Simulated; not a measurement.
# ReO6Sr2Zn, r2SCAN: a self-consistent calculation at fixed positions

Program: an electronic-structure code (development build), plane waves with its own PAW datasets. The cell is a slab in vacuum. It was generated, and needn't be a real material.

## Input

Lengths are in Å, energies in eV and positions fractional. Keys for the starting density, mixing and convergence are left out.

```yaml
crystal:
  lattice:
    - [5.558213, 0.0, 0.0]
    - [2.81057, -4.863587, 0.0]
    - [0.0, 0.0, 13.57734]
  atoms:
    - { symbol: Re, position: [0.456475, 0.481195, 0.038366] }
    - { symbol: O, position: [0.980703, 0.414316, 0.276417] }
    - { symbol: O, position: [0.603616, 0.127612, 0.125379] }
    - { symbol: O, position: [0.945133, 0.947624, 0.301559] }
    - { symbol: O, position: [0.144511, 0.686043, 0.136198] }
    - { symbol: O, position: [0.683999, 0.593965, 0.1112] }
    - { symbol: O, position: [0.440222, 0.973379, 0.282471] }
    - { symbol: Sr, position: [0.497882, 0.454124, 0.296992] }
    - { symbol: Sr, position: [0.12666, 0.127556, 0.125825] }
    - { symbol: Zn, position: [0.791957, 0.806317, 0.193358] }
kpoints:
  mp_grid: { grid: [4, 4, 1], shift: [0.0, 0.0, 0.0] }
magnetization:
  spin_polarized: true
scf:
  occupations: { method: fermi_dirac, width: 0.0141 }
hamiltonian:
  pseudopotentials: { kind: paw }
  xc: r2scan
basis:
  ecutwfc: 500
```

## Result

- Free energy: -24722.1617 eV per cell, -2472.2162 eV per atom (its zero depends on the PAW datasets)
- Energy extrapolated to zero smearing: -24722.1604 eV per cell
- Valence electrons: 83
- k-points at the start of the run: 10
- Spin: collinear
- Total spin moment of the cell: about -1.0 μB

Electrons near each atom are the smooth valence density's integral over a sphere (radii in Å: Re 1.40, O 0.95, Sr 1.40, Zn 1.40). The spheres may overlap, only waves up to 11 Å⁻¹ are summed, and the values aren't ionic charges. The spin moments are the program's own, from other spheres that don't overlap.

| Atom | Electrons | Spin moment, μB |
|---|---|---|
| Re 1 | 13.49 | -1.38 |
| O 2 | 5.44 | 0.74 |
| O 3 | 5.67 | -0.05 |
| O 4 | 5.39 | 0.88 |
| O 5 | 5.68 | -0.05 |
| O 6 | 5.69 | -0.10 |
| O 7 | 5.44 | 0.75 |
| Sr 8 | 7.94 | -0.01 |
| Sr 9 | 8.08 | -0.01 |
| Zn 10 | 12.30 | 0.09 |

Long-wave Fourier components of the smooth valence density, as its integral over the cell times exp(-iG·r), in electrons:

| h k l | d, Å | Re | Im |
|---|---|---|---|
| 0 0 1 | 13.577 | 30.5 | -60.2 |
| 0 0 2 | 6.789 | -19.1 | -26.2 |
| 0 1 0 | 4.864 | -6.55 | 5.25 |
| 1 1 0 | 4.839 | 4.95 | 7.37 |
| 1 0 0 | 4.812 | -8.03 | 6.15 |
| 0 1 1 | 4.579 | -2.76 | 0.25 |
| 0 1 -1 | 4.579 | -14.4 | 3.26 |
| 1 1 1 | 4.558 | 10.7 | 6.84 |
| 1 1 -1 | 4.558 | 1.55 | 0.72 |
| 1 0 1 | 4.536 | -0.95 | -0.01 |
| 1 0 -1 | 4.536 | -15.8 | 0.30 |
| 0 0 3 | 4.526 | -0.96 | -2.20 |
| 0 1 2 | 3.954 | -6.29 | -4.59 |
| 0 1 -2 | 3.954 | -16.5 | -7.13 |

This state isn't known to be the ground state.
